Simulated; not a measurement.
# CsBr, a composed functional: a self-consistent calculation at fixed positions

Program: an electronic-structure code (development build), plane waves with its own PAW datasets. The cell is a known structure type with other elements put in, at an estimated volume. It was generated, and needn't be a real material.

## Input

Lengths are in Å, energies in eV and positions fractional. Keys for the starting density, mixing and convergence are left out.

```yaml
crystal:
  lattice:
    - [0.0, 3.313184, 3.313184]
    - [3.313184, 0.0, 3.313184]
    - [3.313184, 3.313184, 0.0]
  atoms:
    - { symbol: Cs, position: [0.0, 0.0, 0.0] }
    - { symbol: Br, position: [0.5, 0.5, 0.5] }
kpoints:
  mp_grid: { grid: [3, 3, 3], shift: [0, 0, 0] }
magnetization:
  spin_polarized: false
scf:
  occupations: { method: fermi_dirac }
hamiltonian:
  pseudopotentials: { kind: paw }
  xc:
    exchange: pbe
    correlation: pbe
    exx: { coeff: 0.178, omega: 0.214 }
basis:
  ecutwfc: 420
```

## Result

The hybrid ran on the mesh above. Its free energy and density were then corrected to a 5×5×5 mesh, by adding the change that a PBE run showed between the two meshes.

- Free energy: -8462.0404 eV per cell, -4231.0202 eV per atom (its zero depends on the PAW datasets)
- Valence electrons: 16
- k-points at the start of the run: 4
- Spin: not polarised

Electrons near each atom are the smooth valence density's integral over a sphere (radii in Å: Cs 1.40, Br 1.40). The spheres may overlap, only waves up to 11 Å⁻¹ are summed, and the values aren't ionic charges.

| Atom | Electrons |
|---|---|
| Cs 1 | 6.75 |
| Br 2 | 6.19 |

Long-wave Fourier components of the smooth valence density, as its integral over the cell times exp(-iG·r), in electrons:

| h k l | d, Å | Re | Im |
|---|---|---|---|
| 0 1 0 | 3.826 | 0.27 | 0.00 |
| 1 0 0 | 3.826 | 0.27 | 0.00 |
| 0 0 1 | 3.826 | 0.27 | 0.00 |
| 1 1 1 | 3.826 | 0.27 | 0.00 |
| 0 1 1 | 3.313 | 7.12 | 0.00 |
| 1 0 1 | 3.313 | 7.12 | 0.00 |
| 1 1 0 | 3.313 | 7.12 | 0.00 |
| 0 1 -1 | 2.343 | 2.97 | 0.00 |
| 1 0 -1 | 2.343 | 2.97 | 0.00 |
| 1 2 1 | 2.343 | 2.97 | 0.00 |
| 1 -1 0 | 2.343 | 2.97 | 0.00 |
| 2 1 1 | 2.343 | 2.97 | 0.00 |
| 1 1 2 | 2.343 | 2.97 | 0.00 |
| 0 1 2 | 1.998 | -0.10 | 0.00 |

This state isn't known to be the ground state.
